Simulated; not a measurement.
# Br2Nb2O8, PBE: a self-consistent calculation at fixed positions

Program: an electronic-structure code (development build), plane waves with its own PAW datasets. The cell is a known structure type with other elements put in, at an estimated volume. It was generated, and needn't be a real material.

## Input

Lengths are in Å, energies in eV and positions fractional. Keys for the starting density, mixing and convergence are left out.

```yaml
crystal:
  lattice:
    - [5.563013, 0.0, 0.0]
    - [0.0, 6.24836, 0.0]
    - [-0.005416, 0.0, 5.167406]
  atoms:
    - { symbol: Br, position: [0.25, 0.6687, 0.5] }
    - { symbol: Br, position: [0.75, 0.3313, 0.5] }
    - { symbol: Nb, position: [0.25, 0.1824, 0.0] }
    - { symbol: Nb, position: [0.75, 0.8176, 0.0] }
    - { symbol: O, position: [0.919, 0.116, 0.767] }
    - { symbol: O, position: [0.581, 0.116, 0.233] }
    - { symbol: O, position: [0.081, 0.884, 0.233] }
    - { symbol: O, position: [0.419, 0.884, 0.767] }
    - { symbol: O, position: [0.418, 0.384, 0.738] }
    - { symbol: O, position: [0.082, 0.384, 0.262] }
    - { symbol: O, position: [0.582, 0.616, 0.262] }
    - { symbol: O, position: [0.918, 0.616, 0.738] }
kpoints:
  mp_grid: { grid: [3, 3, 4], shift: [0.5, 0.5, 0.0] }
magnetization:
  spin_polarized: false
scf:
  occupations: { method: fermi_dirac }
  lower_state_search: "off"
hamiltonian:
  pseudopotentials: { kind: paw }
  xc: pbe
basis:
  ecutwfc: 420
```

## Result

- Free energy: -19198.2586 eV per cell, -1599.8549 eV per atom (its zero depends on the PAW datasets)
- Energy extrapolated to zero smearing: -19198.1252 eV per cell
- Valence electrons: 88
- k-points at the start of the run: 14
- Spin: not polarised

Electrons near each atom are the smooth valence density's integral over a sphere (radii in Å: Br 1.40, Nb 1.40, O 0.95). The spheres may overlap, only waves up to 11 Å⁻¹ are summed, and the values aren't ionic charges.

| Atom | Electrons |
|---|---|
| Br 1 | 5.81 |
| Br 2 | 5.81 |
| Nb 3 | 10.99 |
| Nb 4 | 10.99 |
| O 5 | 5.49 |
| O 6 | 5.49 |
| O 7 | 5.49 |
| O 8 | 5.49 |
| O 9 | 5.49 |
| O 10 | 5.49 |
| O 11 | 5.49 |
| O 12 | 5.49 |

Long-wave Fourier components of the smooth valence density, as its integral over the cell times exp(-iG·r), in electrons:

| h k l | d, Å | Re | Im |
|---|---|---|---|
| 0 1 0 | 6.248 | 3.51 | 0.00 |
| 0 0 1 | 5.167 | 10.6 | 0.00 |
| 1 1 0 | 4.155 | -8.76 | 0.00 |
| 1 -1 0 | 4.155 | 8.76 | 0.00 |
| 0 1 1 | 3.982 | 13.4 | 0.00 |
| 0 1 -1 | 3.982 | 13.4 | 0.00 |
| 1 1 -1 | 3.239 | -16.8 | 0.00 |
| 1 -1 -1 | 3.239 | 16.8 | 0.00 |
| 1 1 1 | 3.237 | -16.9 | 0.00 |
| 1 -1 1 | 3.237 | 16.9 | 0.00 |
| 0 2 0 | 3.124 | -7.86 | 0.00 |
| 2 0 0 | 2.781 | 0.84 | 0.00 |
| 1 2 0 | 2.724 | 3.51 | 0.00 |
| 1 -2 0 | 2.724 | -3.51 | 0.00 |

This state isn't known to be the ground state.
